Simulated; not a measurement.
# AgCrSe2, r2SCANh: a self-consistent calculation at fixed positions

Program: an electronic-structure code (development build), plane waves with its own PAW datasets. The cell is a known structure type with other elements put in, then strained and with its atoms displaced. It was generated, and needn't be a real material.

## Input

Lengths are in Å, energies in eV and positions fractional. Keys for the starting density, mixing and convergence are left out.

```yaml
crystal:
  lattice:
    - [1.830114, 3.161157, 0.004759]
    - [-1.82505, 3.158234, -0.0005]
    - [0.00858, -2.101664, 7.135623]
  atoms:
    - { symbol: Ag, position: [0.151216, 0.181528, 0.467389] }
    - { symbol: Cr, position: [0.999203, 0.995341, 0.003086], spin: 3.0 }
    - { symbol: Se, position: [0.26511, 0.246522, 0.808363] }
    - { symbol: Se, position: [0.742503, 0.706532, 0.216541] }
kpoints:
  mp_grid: { grid: [6, 6, 3], shift: [0, 0, 0] }
magnetization:
  spin_polarized: true
scf:
  occupations: { method: gaussian, width: 0.1456 }
hamiltonian:
  pseudopotentials: { kind: paw }
  xc: r2scanh
basis:
  ecutwfc: 500
```

## Result

- Free energy: -21943.7744 eV per cell, -5485.9436 eV per atom (its zero depends on the PAW datasets)
- Energy extrapolated to zero smearing: -21943.7744 eV per cell
- Valence electrons: 65
- k-points at the start of the run: 56
- Spin: collinear
- Total spin moment of the cell: about 3.0 μB

Electrons near each atom are the smooth valence density's integral over a sphere (radii in Å: Ag 1.40, Cr 1.40, Se 1.40). The spheres may overlap, only waves up to 11 Å⁻¹ are summed, and the values aren't ionic charges. The spin moments are the program's own, from other spheres that don't overlap.

| Atom | Electrons | Spin moment, μB |
|---|---|---|
| Ag 1 | 18.04 | -0.01 |
| Cr 2 | 13.18 | 2.95 |
| Se 3 | 15.23 | -0.12 |
| Se 4 | 15.19 | -0.08 |

Long-wave Fourier components of the smooth valence density, as its integral over the cell times exp(-iG·r), in electrons:

| h k l | d, Å | Re | Im |
|---|---|---|---|
| 0 0 1 | 7.137 | 4.08 | -4.45 |
| 0 0 2 | 3.568 | 3.23 | 8.36 |
| 1 0 0 | 3.134 | 15.6 | -10.5 |
| 0 1 0 | 3.127 | 12.2 | -12.0 |
| 1 1 -1 | 3.125 | 16.2 | 9.84 |
| 0 1 -1 | 3.034 | -14.6 | 8.01 |
| 1 0 -1 | 3.034 | -17.2 | 10.7 |
| 1 1 0 | 3.032 | -18.3 | -13.4 |
| 1 0 1 | 2.729 | 19.1 | 5.92 |
| 0 1 1 | 2.720 | 20.3 | 10.8 |
| 1 1 -2 | 2.719 | 17.4 | -1.18 |
| 0 1 -2 | 2.546 | 0.42 | -13.1 |
| 1 1 1 | 2.544 | 2.69 | 10.2 |
| 1 0 -2 | 2.542 | 1.28 | -11.7 |

This state isn't known to be the ground state.
